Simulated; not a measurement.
# HfCs2Te6, PBE: a self-consistent calculation at fixed positions

Program: an electronic-structure code (development build), plane waves with its own PAW datasets. The cell is a known structure type with other elements put in, at an estimated volume. It was generated, and needn't be a real material.

## Input

Lengths are in Å, energies in eV and positions fractional. Keys for the starting density, mixing and convergence are left out.

```yaml
crystal:
  lattice:
    - [3.89763, 6.75089, 0.0]
    - [-3.89763, 6.75089, 0.0]
    - [0.0, 0.0, 6.099577]
  atoms:
    - { symbol: Hf, position: [0.0, 0.0, 0.0] }
    - { symbol: Cs, position: [0.3333, 0.3334, 0.692] }
    - { symbol: Cs, position: [0.6667, 0.6666, 0.308] }
    - { symbol: Te, position: [0.16, 0.68, 0.198] }
    - { symbol: Te, position: [0.16, 0.16, 0.198] }
    - { symbol: Te, position: [0.68, 0.16, 0.198] }
    - { symbol: Te, position: [0.84, 0.32, 0.802] }
    - { symbol: Te, position: [0.32, 0.84, 0.802] }
    - { symbol: Te, position: [0.84, 0.84, 0.802] }
kpoints:
  mp_grid: { grid: [3, 3, 3], shift: [0.0, 0.0, 0.5] }
magnetization:
  spin_polarized: false
scf:
  occupations: { method: fermi_dirac, width: 0.0412 }
  lower_state_search: "off"
hamiltonian:
  pseudopotentials: { kind: paw }
  xc: pbe
basis:
  ecutwfc: 420
```

## Result

- Free energy: -68941.3593 eV per cell, -7660.1510 eV per atom (its zero depends on the PAW datasets)
- Energy extrapolated to zero smearing: -68941.3335 eV per cell
- Valence electrons: 140
- k-points at the start of the run: 10
- Spin: not polarised

Electrons near each atom are the smooth valence density's integral over a sphere (radii in Å: Hf 1.40, Cs 1.40, Te 1.40). The spheres may overlap, only waves up to 11 Å⁻¹ are summed, and the values aren't ionic charges.

| Atom | Electrons |
|---|---|
| Hf 1 | 25.09 |
| Cs 2 | 6.70 |
| Cs 3 | 6.70 |
| Te 4 | 14.20 |
| Te 5 | 14.20 |
| Te 6 | 14.20 |
| Te 7 | 14.20 |
| Te 8 | 14.20 |
| Te 9 | 14.20 |

Long-wave Fourier components of the smooth valence density, as its integral over the cell times exp(-iG·r), in electrons:

| h k l | d, Å | Re | Im |
|---|---|---|---|
| 0 1 0 | 6.751 | 35.0 | 0.00 |
| 1 1 0 | 6.751 | 35.0 | 0.00 |
| 1 0 0 | 6.751 | 35.0 | 0.00 |
| 0 0 1 | 6.100 | 45.0 | 0.00 |
| 0 1 1 | 4.526 | 18.5 | 0.00 |
| 0 1 -1 | 4.526 | 38.1 | 0.00 |
| 1 0 1 | 4.526 | 18.5 | 0.00 |
| 1 0 -1 | 4.526 | 38.1 | 0.00 |
| 1 1 1 | 4.526 | 38.1 | 0.00 |
| 1 1 -1 | 4.526 | 18.5 | 0.00 |
| 1 2 0 | 3.898 | 6.93 | 0.00 |
| 1 -1 0 | 3.898 | 6.93 | 0.00 |
| 2 1 0 | 3.898 | 6.93 | 0.00 |
| 0 2 0 | 3.375 | -15.6 | 0.00 |

This state isn't known to be the ground state.
